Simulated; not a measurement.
# Cd2Cl4, PBE: a self-consistent calculation at fixed positions

Program: an electronic-structure code (development build), plane waves with its own PAW datasets. The cell is strained, with displaced atoms. It was generated, and needn't be a real material.

## Input

Lengths are in Å, energies in eV and positions fractional. Keys for the starting density, mixing and convergence are left out.

```yaml
crystal:
  lattice:
    - [5.984732, 3.319446, 0.050732]
    - [-1.984108, 3.300734, -0.049443]
    - [2.070627, 1.063892, 5.911355]
  atoms:
    - { symbol: Cd, position: [0.013407, 0.979933, 0.014152] }
    - { symbol: Cd, position: [0.49821, 0.532669, 0.997881] }
    - { symbol: Cl, position: [0.269285, 0.551106, 0.727164] }
    - { symbol: Cl, position: [0.752463, 0.973953, 0.754137] }
    - { symbol: Cl, position: [0.245323, 0.949399, 0.202686] }
    - { symbol: Cl, position: [0.711239, 0.515366, 0.261528] }
kpoints:
  mp_grid: { grid: [3, 5, 3], shift: [0.0, 0.0, 0.5] }
magnetization:
  spin_polarized: false
scf:
  occupations: { method: fermi_dirac }
  lower_state_search: "off"
hamiltonian:
  pseudopotentials: { kind: paw }
  xc: pbe
basis:
  ecutwfc: 420
```

## Result

- Free energy: -20832.6644 eV per cell, -3472.1107 eV per atom (its zero depends on the PAW datasets)
- Energy extrapolated to zero smearing: -20832.6644 eV per cell
- Valence electrons: 68
- k-points at the start of the run: 23
- Spin: not polarised

Electrons near each atom are the smooth valence density's integral over a sphere (radii in Å: Cd 1.40, Cl 1.28). The spheres may overlap, only waves up to 11 Å⁻¹ are summed, and the values aren't ionic charges.

| Atom | Electrons |
|---|---|
| Cd 1 | 18.60 |
| Cd 2 | 18.67 |
| Cl 3 | 6.18 |
| Cl 4 | 6.19 |
| Cl 5 | 6.33 |
| Cl 6 | 6.17 |

Long-wave Fourier components of the smooth valence density, as its integral over the cell times exp(-iG·r), in electrons:

| h k l | d, Å | Re | Im |
|---|---|---|---|
| 1 0 0 | 6.348 | -2.00 | -1.79 |
| 0 0 1 | 5.893 | 35.7 | -1.02 |
| 1 0 1 | 5.447 | 0.02 | -3.87 |
| 0 1 0 | 3.848 | 0.15 | 9.22 |
| 1 0 -1 | 3.688 | 0.11 | -1.25 |
| 2 0 1 | 3.366 | 24.5 | -3.72 |
| 1 -1 0 | 3.325 | 27.9 | 0.34 |
| 0 1 -1 | 3.260 | 2.31 | 5.78 |
| 1 1 0 | 3.257 | 30.9 | -2.26 |
| 1 -1 1 | 3.208 | 12.0 | -2.51 |
| 0 1 1 | 3.185 | 1.85 | 3.90 |
| 2 0 0 | 3.174 | 12.9 | -3.03 |
| 1 0 2 | 3.159 | -3.15 | -4.88 |
| 1 1 1 | 3.081 | 13.5 | -4.96 |

This state isn't known to be the ground state.
